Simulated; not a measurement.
# Mo10B4Si2, a composed functional: a self-consistent calculation at fixed positions

Program: an electronic-structure code (development build), plane waves with its own PAW datasets. The cell is a slab in vacuum. It was generated, and needn't be a real material.

## Input

Lengths are in Å, energies in eV and positions fractional. Keys for the starting density, mixing and convergence are left out.

```yaml
crystal:
  lattice:
    - [6.159021, 0.0, 0.0]
    - [3.388529, 6.030338, 0.0]
    - [0.0, 0.0, 17.528515]
  atoms:
    - { symbol: Mo, position: [0.188585, 0.93052, 0.139062] }
    - { symbol: Mo, position: [0.222099, 0.144709, 0.2839] }
    - { symbol: Mo, position: [0.942592, 0.773735, 0.038385] }
    - { symbol: Mo, position: [0.634153, 0.004629, 0.188527] }
    - { symbol: Mo, position: [0.44328, 0.429052, 0.106502] }
    - { symbol: Mo, position: [0.474798, 0.644888, 0.257919] }
    - { symbol: Mo, position: [0.024605, 0.575652, 0.201213] }
    - { symbol: Mo, position: [0.994496, 0.354573, 0.055031] }
    - { symbol: Mo, position: [0.828635, 0.283899, 0.197854] }
    - { symbol: Mo, position: [0.461493, 0.071898, 0.048561] }
    - { symbol: B, position: [0.248836, 0.228871, 0.160925] }
    - { symbol: B, position: [0.109546, 0.028357, 0.009199] }
    - { symbol: B, position: [0.417057, 0.345938, 0.234647] }
    - { symbol: B, position: [0.809541, 0.120413, 0.084279] }
    - { symbol: Si, position: [0.013866, 0.884119, 0.268432] }
    - { symbol: Si, position: [0.64229, 0.6786, 0.122719] }
kpoints:
  mp_grid: { grid: [4, 3, 1], shift: [0.5, 0.5, 0.0] }
magnetization:
  spin_polarized: false
scf:
  occupations: { method: fermi_dirac }
  lower_state_search: "off"
hamiltonian:
  pseudopotentials: { kind: paw }
  xc: { exchange: r2scan, correlation: pbe }
basis:
  ecutwfc: 500
```

## Result

- Free energy: -51563.2479 eV per cell, -3222.7030 eV per atom (its zero depends on the PAW datasets)
- Energy extrapolated to zero smearing: -51563.0548 eV per cell
- Valence electrons: 160
- k-points at the start of the run: 6
- Spin: not polarised

Electrons near each atom are the smooth valence density's integral over a sphere (radii in Å: Mo 1.40, B 1.15, Si 1.40). The spheres may overlap, only waves up to 11 Å⁻¹ are summed, and the values aren't ionic charges.

| Atom | Electrons |
|---|---|
| Mo 1 | 12.97 |
| Mo 2 | 12.60 |
| Mo 3 | 12.57 |
| Mo 4 | 13.05 |
| Mo 5 | 12.81 |
| Mo 6 | 12.59 |
| Mo 7 | 12.88 |
| Mo 8 | 12.83 |
| Mo 9 | 13.05 |
| Mo 10 | 12.87 |
| B 11 | 3.34 |
| B 12 | 2.68 |
| B 13 | 3.04 |
| B 14 | 3.10 |
| Si 15 | 3.72 |
| Si 16 | 4.06 |

Long-wave Fourier components of the smooth valence density, as its integral over the cell times exp(-iG·r), in electrons:

| h k l | d, Å | Re | Im |
|---|---|---|---|
| 0 0 1 | 17.529 | 78.7 | -111 |
| 0 0 2 | 8.764 | -25.3 | -73.2 |
| 0 1 0 | 6.030 | 8.18 | -11.5 |
| 0 0 3 | 5.843 | -16.4 | -4.39 |
| 0 1 1 | 5.702 | -2.53 | -8.03 |
| 0 1 -1 | 5.702 | 13.9 | -3.31 |
| 1 1 0 | 5.597 | -8.46 | -3.11 |
| 1 0 0 | 5.369 | 6.16 | -10.0 |
| 1 1 1 | 5.332 | -14.7 | 8.53 |
| 1 1 -1 | 5.332 | -1.44 | 7.21 |
| 1 0 1 | 5.134 | -0.03 | 1.11 |
| 1 0 -1 | 5.134 | 16.0 | -0.14 |
| 0 1 2 | 4.968 | -1.22 | 0.05 |
| 0 1 -2 | 4.968 | 11.5 | 2.08 |

This state isn't known to be the ground state.
